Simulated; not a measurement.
# Tl4Mo2O8, PBE: a self-consistent calculation at fixed positions

Program: an electronic-structure code (development build), plane waves with its own PAW datasets. The cell is strained, with displaced atoms. It was generated, and needn't be a real material.

## Input

Lengths are in Å, energies in eV and positions fractional. Keys for the starting density, mixing and convergence are left out.

```yaml
crystal:
  lattice:
    - [6.309103, 0.015146, -0.003562]
    - [-3.141435, 5.456674, -0.008476]
    - [-0.004606, -0.015315, 8.177103]
  atoms:
    - { symbol: Tl, position: [0.007556, 0.003369, 0.990996] }
    - { symbol: Tl, position: [0.010237, 0.010926, 0.496755] }
    - { symbol: Tl, position: [0.674115, 0.343545, 0.158038] }
    - { symbol: Tl, position: [0.326958, 0.653372, 0.835457] }
    - { symbol: Mo, position: [0.669613, 0.334749, 0.6885] }
    - { symbol: Mo, position: [0.338055, 0.671759, 0.320981] }
    - { symbol: O, position: [0.682103, 0.334602, 0.471088] }
    - { symbol: O, position: [0.335854, 0.670563, 0.529328] }
    - { symbol: O, position: [0.185922, 0.816271, 0.231515] }
    - { symbol: O, position: [0.185812, 0.37641, 0.243341] }
    - { symbol: O, position: [0.620154, 0.799837, 0.239056] }
    - { symbol: O, position: [0.805695, 0.185484, 0.769669] }
    - { symbol: O, position: [0.366806, 0.18944, 0.76538] }
    - { symbol: O, position: [0.807525, 0.626827, 0.766319] }
kpoints:
  mp_grid: { grid: [4, 4, 3], shift: [0.5, 0.0, 0.0] }
magnetization:
  spin_polarized: false
scf:
  occupations: { method: fermi_dirac }
  lower_state_search: "off"
hamiltonian:
  pseudopotentials: { kind: paw }
  xc: pbe
basis:
  ecutwfc: 420
```

## Result

- Free energy: -60229.6018 eV per cell, -4302.1144 eV per atom (its zero depends on the PAW datasets)
- Energy extrapolated to zero smearing: -60229.6018 eV per cell
- Valence electrons: 128
- k-points at the start of the run: 24
- Spin: not polarised

Electrons near each atom are the smooth valence density's integral over a sphere (radii in Å: Tl 1.40, Mo 1.40, O 0.95). The spheres may overlap, only waves up to 11 Å⁻¹ are summed, and the values aren't ionic charges.

| Atom | Electrons |
|---|---|
| Tl 1 | 11.13 |
| Tl 2 | 11.09 |
| Tl 3 | 11.09 |
| Tl 4 | 11.10 |
| Mo 5 | 14.85 |
| Mo 6 | 15.06 |
| O 7 | 5.69 |
| O 8 | 5.79 |
| O 9 | 5.70 |
| O 10 | 5.74 |
| O 11 | 5.80 |
| O 12 | 5.79 |
| O 13 | 5.70 |
| O 14 | 5.76 |

Long-wave Fourier components of the smooth valence density, as its integral over the cell times exp(-iG·r), in electrons:

| h k l | d, Å | Re | Im |
|---|---|---|---|
| 0 0 1 | 8.177 | -6.12 | 0.90 |
| 1 0 0 | 5.475 | -4.75 | -0.73 |
| 0 1 0 | 5.464 | -6.93 | -0.54 |
| 1 -1 0 | 5.453 | -4.95 | 0.08 |
| 1 0 -1 | 4.556 | 17.0 | 0.60 |
| 0 1 -1 | 4.551 | -9.70 | -0.50 |
| 1 0 1 | 4.544 | -7.79 | 0.93 |
| 1 -1 1 | 4.538 | 17.2 | -1.20 |
| 0 1 1 | 4.535 | 17.5 | -0.40 |
| 1 -1 -1 | 4.535 | -7.37 | -2.11 |
| 0 0 2 | 4.088 | -23.9 | 2.77 |
| 1 0 -2 | 3.280 | 1.91 | -1.51 |
| 0 1 -2 | 3.280 | 35.6 | -1.46 |
| 1 -1 2 | 3.272 | -0.77 | 1.39 |

This state isn't known to be the ground state.
